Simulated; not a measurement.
# Ni4Si2O8, r2SCAN: a self-consistent calculation at fixed positions

Program: an electronic-structure code (development build), plane waves with its own PAW datasets. The cell matches entry 9005828 of the Crystallography Open Database, at 1.032 times its volume per atom.

## Input

Lengths are in Å, energies in eV and positions fractional. Keys for the starting density, mixing and convergence are left out.

```yaml
crystal:
  lattice:
    - [0.0, 4.08804048, 4.08804048]
    - [4.08804048, 0.0, 4.08804048]
    - [4.08804048, 4.08804048, 0.0]
  atoms:
    - { symbol: Ni, position: [0.625, 0.625, 0.625] }
    - { symbol: Ni, position: [0.125, 0.625, 0.625] }
    - { symbol: Ni, position: [0.625, 0.625, 0.125] }
    - { symbol: Ni, position: [0.625, 0.125, 0.625] }
    - { symbol: Si, position: [0.0, 0.0, 0.0] }
    - { symbol: Si, position: [0.25, 0.25, 0.25] }
    - { symbol: O, position: [0.368, 0.368, 0.368] }
    - { symbol: O, position: [0.354, 0.882, 0.882] }
    - { symbol: O, position: [0.368, 0.368, 0.896] }
    - { symbol: O, position: [0.882, 0.354, 0.882] }
    - { symbol: O, position: [0.896, 0.368, 0.368] }
    - { symbol: O, position: [0.882, 0.882, 0.882] }
    - { symbol: O, position: [0.368, 0.896, 0.368] }
    - { symbol: O, position: [0.882, 0.882, 0.354] }
kpoints:
  mp_grid: { grid: [4, 4, 4], shift: [0.0, 0.0, 0.0] }
magnetization:
  spin_polarized: false
scf:
  occupations: { method: fermi_dirac, width: 0.0585 }
  lower_state_search: "off"
hamiltonian:
  pseudopotentials: { kind: paw }
  xc: r2scan
basis:
  ecutwfc: 500
```

## Result

- Free energy: -29207.7448 eV per cell, -2086.2675 eV per atom (its zero depends on the PAW datasets)
- Energy extrapolated to zero smearing: -29207.6007 eV per cell
- Valence electrons: 128
- k-points at the start of the run: 8
- Spin: not polarised

Electrons near each atom are the smooth valence density's integral over a sphere (radii in Å: Ni 1.38, Si 1.40, O 0.95). The spheres may overlap, only waves up to 11 Å⁻¹ are summed, and the values aren't ionic charges.

| Atom | Electrons |
|---|---|
| Ni 1 | 17.58 |
| Ni 2 | 17.58 |
| Ni 3 | 17.58 |
| Ni 4 | 17.58 |
| Si 5 | 6.49 |
| Si 6 | 6.49 |
| O 7 | 5.80 |
| O 8 | 5.80 |
| O 9 | 5.80 |
| O 10 | 5.80 |
| O 11 | 5.80 |
| O 12 | 5.80 |
| O 13 | 5.80 |
| O 14 | 5.80 |

Long-wave Fourier components of the smooth valence density, as its integral over the cell times exp(-iG·r), in electrons:

| h k l | d, Å | Re | Im |
|---|---|---|---|
| 0 0 1 | 4.721 | -18.1 | 18.1 |
| 0 1 0 | 4.721 | -18.1 | 18.1 |
| 1 0 0 | 4.721 | -18.1 | 18.1 |
| 1 1 1 | 4.721 | -18.1 | -18.1 |
| 1 2 1 | 2.891 | 1.79 | 0.00 |
| 2 1 1 | 2.891 | 1.79 | 0.00 |
| 0 1 -1 | 2.891 | 1.79 | 0.00 |
| 1 0 -1 | 2.891 | 1.79 | 0.00 |
| 1 1 2 | 2.891 | 1.79 | 0.00 |
| 1 -1 0 | 2.891 | 1.79 | 0.00 |
| 0 1 2 | 2.465 | 18.2 | 18.2 |
| 0 2 1 | 2.465 | 18.2 | 18.2 |
| 1 0 2 | 2.465 | 18.2 | 18.2 |
| 1 1 -1 | 2.465 | 18.2 | -18.2 |

This state isn't known to be the ground state.
